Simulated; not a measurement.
# AuOK3, PBEsol: a self-consistent calculation at fixed positions

Program: an electronic-structure code (development build), plane waves with its own PAW datasets. The cell is strained, with displaced atoms. It was generated, and needn't be a real material.

## Input

Lengths are in Å, energies in eV and positions fractional. Keys for the starting density, mixing and convergence are left out.

```yaml
crystal:
  lattice:
    - [5.308286, 0.147857, 0.050192]
    - [0.147857, 5.126449, 0.09667]
    - [0.050192, 0.09667, 5.28359]
  atoms:
    - { symbol: Au, position: [0.96829, 0.987628, 0.992935] }
    - { symbol: O, position: [0.541593, 0.471194, 0.49154] }
    - { symbol: K, position: [0.471432, 0.461919, 0.944277] }
    - { symbol: K, position: [0.991798, 0.489182, 0.433241] }
    - { symbol: K, position: [0.485148, 0.996017, 0.50805] }
kpoints:
  mp_grid: { grid: [4, 4, 4], shift: [0.0, 0.0, 0.5] }
magnetization:
  spin_polarized: false
scf:
  occupations: { method: fermi_dirac }
  lower_state_search: "off"
hamiltonian:
  pseudopotentials: { kind: paw }
  xc: pbesol
basis:
  ecutwfc: 420
```

## Result

- Free energy: -18116.6413 eV per cell, -3623.3283 eV per atom (its zero depends on the PAW datasets)
- Energy extrapolated to zero smearing: -18116.6374 eV per cell
- Valence electrons: 52
- k-points at the start of the run: 32
- Spin: not polarised

Electrons near each atom are the smooth valence density's integral over a sphere (radii in Å: Au 1.40, O 0.95, K 1.40). The spheres may overlap, only waves up to 11 Å⁻¹ are summed, and the values aren't ionic charges.

| Atom | Electrons |
|---|---|
| Au 1 | 17.75 |
| O 2 | 5.53 |
| K 3 | 7.90 |
| K 4 | 7.90 |
| K 5 | 7.90 |

Long-wave Fourier components of the smooth valence density, as the integral over the cell of the density times exp(-iG·r), in electrons:

| h k l | d, Å | Re | Im |
|---|---|---|---|
| 1 0 0 | 5.301 | 3.20 | 3.17 |
| 0 0 1 | 5.280 | 3.37 | 0.27 |
| 0 1 0 | 5.118 | 3.37 | -1.78 |
| 1 1 0 | 3.790 | 12.4 | 4.43 |
| 1 0 1 | 3.774 | 14.2 | -3.23 |
| 0 1 1 | 3.744 | 13.3 | 2.58 |
| 1 0 -1 | 3.709 | 13.2 | 4.50 |
| 0 1 -1 | 3.610 | 12.6 | -0.74 |
| 1 -1 0 | 3.583 | 12.3 | -1.21 |
| 1 1 1 | 3.138 | 20.5 | 10.7 |
| 1 1 -1 | 3.023 | 21.9 | 3.05 |
| 1 -1 -1 | 2.984 | 21.9 | -0.49 |
| 1 -1 1 | 2.946 | 21.6 | 7.05 |
| 2 0 0 | 2.651 | 26.2 | 4.81 |

This state isn't known to be the ground state.
